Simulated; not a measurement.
# SiO2, a composed functional: a self-consistent calculation at fixed positions

Program: an electronic-structure code (development build), plane waves with its own PAW datasets. The cell is a known structure type with other elements put in, at an estimated volume. It was generated, and needn't be a real material.

## Input

Lengths are in Å, energies in eV and positions fractional. Keys for the starting density, mixing and convergence are left out.

```yaml
crystal:
  lattice:
    - [0.0, 2.530002, 2.530002]
    - [2.530002, 0.0, 2.530002]
    - [2.530002, 2.530002, 0.0]
  atoms:
    - { symbol: Si, position: [0.0, 0.0, 0.0] }
    - { symbol: O, position: [0.25, 0.25, 0.25] }
    - { symbol: O, position: [0.75, 0.75, 0.75] }
kpoints:
  mp_grid: { grid: [6, 6, 6], shift: [0.0, 0.0, 0.0] }
magnetization:
  spin_polarized: false
scf:
  occupations: { method: methfessel_paxton, width: 0.0306 }
  lower_state_search: "off"
hamiltonian:
  pseudopotentials: { kind: paw }
  xc: { exchange: { pbe: 0.61, rpw86: 0.39 }, correlation: pbe }
basis:
  ecutwfc: 420
```

## Result

- Free energy: -1778.0154 eV per cell, -592.6718 eV per atom (its zero depends on the PAW datasets)
- Energy extrapolated to zero smearing: -1778.0154 eV per cell
- Valence electrons: 16
- k-points at the start of the run: 16
- Spin: not polarised

Electrons near each atom are the smooth valence density's integral over a sphere (radii in Å: Si 1.40, O 0.95). The spheres may overlap, only waves up to 11 Å⁻¹ are summed, and the values aren't ionic charges.

| Atom | Electrons |
|---|---|
| Si 1 | 3.03 |
| O 2 | 5.57 |
| O 3 | 5.57 |

Long-wave Fourier components of the smooth valence density, as its integral over the cell times exp(-iG·r), in electrons:

| h k l | d, Å | Re | Im |
|---|---|---|---|
| 0 0 1 | 2.921 | 0.78 | 0.00 |
| 0 1 0 | 2.921 | 0.78 | 0.00 |
| 1 0 0 | 2.921 | 0.78 | 0.00 |
| 1 1 1 | 2.921 | 0.78 | 0.00 |
| 0 1 1 | 2.530 | -7.42 | 0.00 |
| 1 0 1 | 2.530 | -7.42 | 0.00 |
| 1 1 0 | 2.530 | -7.42 | 0.00 |
| 0 1 -1 | 1.789 | 4.93 | 0.00 |
| 1 0 -1 | 1.789 | 4.93 | 0.00 |
| 1 1 2 | 1.789 | 4.93 | 0.00 |
| 1 2 1 | 1.789 | 4.93 | 0.00 |
| 1 -1 0 | 1.789 | 4.93 | 0.00 |
| 2 1 1 | 1.789 | 4.93 | 0.00 |
| 0 1 2 | 1.526 | -0.20 | 0.00 |

This state isn't known to be the ground state.
